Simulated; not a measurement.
# Mn4Ge6I2, r2SCAN +U: a self-consistent calculation at fixed positions

Program: an electronic-structure code (development build), plane waves with its own PAW datasets. The cell is a known structure type with other elements put in, then strained and with its atoms displaced. It was generated, and needn't be a real material.

## Input

Lengths are in Å, energies in eV and positions fractional. Keys for the starting density, mixing and convergence are left out.

```yaml
crystal:
  lattice:
    - [3.957694, 4.356499, 0.048238]
    - [4.054315, -4.441826, -0.04811]
    - [1.243325, -0.089693, -6.941349]
  atoms:
    - { symbol: Mn, position: [0.148079, 0.844468, 0.003948] }
    - { symbol: Mn, position: [0.841509, 0.138359, 0.506088] }
    - { symbol: Mn, position: [0.660009, 0.346102, 0.903367] }
    - { symbol: Mn, position: [0.335079, 0.653748, 0.441029] }
    - { symbol: Ge, position: [0.182437, 0.109466, 0.670343] }
    - { symbol: Ge, position: [0.082364, 0.192117, 0.199297] }
    - { symbol: Ge, position: [0.012294, 0.483511, 0.971948] }
    - { symbol: Ge, position: [0.447724, 0.035489, 0.462904] }
    - { symbol: Ge, position: [0.399935, 0.349665, 0.230608] }
    - { symbol: Ge, position: [0.324133, 0.419838, 0.744488] }
    - { symbol: I, position: [0.609809, 0.848759, 0.930532] }
    - { symbol: I, position: [0.879402, 0.598775, 0.433984] }
kpoints:
  mp_grid: { grid: [3, 3, 3], shift: [0.5, 0.5, 0.0] }
magnetization:
  spin_polarized: false
scf:
  occupations: { method: fermi_dirac, width: 0.025 }
  lower_state_search: "off"
hamiltonian:
  pseudopotentials: { kind: paw }
  xc: r2scan
  hubbard:
    projectors: all-electron-ortho-atomic
    sites: [{ species: Mn, l: d, u_eff: 5.02 }]
basis:
  ecutwfc: 500
```

## Result

- Free energy: -56460.7547 eV per cell, -4705.0629 eV per atom (its zero depends on the PAW datasets)
- Energy extrapolated to zero smearing: -56460.7462 eV per cell
- Valence electrons: 178
- k-points at the start of the run: 14
- Spin: not polarised

Electrons near each atom are the smooth valence density's integral over a sphere (radii in Å: Mn 1.40, Ge 1.40, I 1.40). The spheres may overlap, only waves up to 11 Å⁻¹ are summed, and the values aren't ionic charges.

| Atom | Electrons |
|---|---|
| Mn 1 | 14.24 |
| Mn 2 | 14.34 |
| Mn 3 | 14.32 |
| Mn 4 | 14.37 |
| Ge 5 | 13.56 |
| Ge 6 | 13.47 |
| Ge 7 | 13.36 |
| Ge 8 | 13.45 |
| Ge 9 | 13.41 |
| Ge 10 | 13.44 |
| I 11 | 15.11 |
| I 12 | 15.14 |

Eigenvalues of the Hubbard occupation matrices (for one spin):

- Mn 1 3d: 0.04 0.08 0.85 0.95 0.97
- Mn 2 3d: 0.04 0.10 0.82 0.95 0.97
- Mn 3 3d: 0.05 0.12 0.85 0.95 0.97
- Mn 4 3d: 0.07 0.10 0.80 0.96 0.97

Long-wave Fourier components of the smooth valence density, as its integral over the cell times exp(-iG·r), in electrons:

| h k l | d, Å | Re | Im |
|---|---|---|---|
| 0 0 1 | 6.940 | -2.55 | 1.78 |
| 0 1 0 | 5.923 | -6.90 | -18.6 |
| 1 0 0 | 5.821 | 1.48 | -21.4 |
| 0 1 1 | 4.873 | -8.67 | 7.37 |
| 1 0 1 | 4.737 | 1.35 | -3.26 |
| 1 -1 0 | 4.398 | -0.78 | 1.39 |
| 1 0 -1 | 4.226 | 8.71 | 9.18 |
| 0 1 -1 | 4.210 | -10.1 | 2.94 |
| 1 1 0 | 3.943 | -3.62 | -3.38 |
| 1 -1 -1 | 3.752 | 1.35 | -8.15 |
| 1 1 1 | 3.721 | -0.20 | 1.95 |
| 1 -1 1 | 3.678 | -0.20 | -8.06 |
| 0 0 2 | 3.470 | 34.2 | 23.8 |
| 0 1 2 | 3.207 | -9.75 | 16.7 |

A later search on this cell and these settings reached a state 4.3 meV per atom lower, so the state above isn't the ground state.
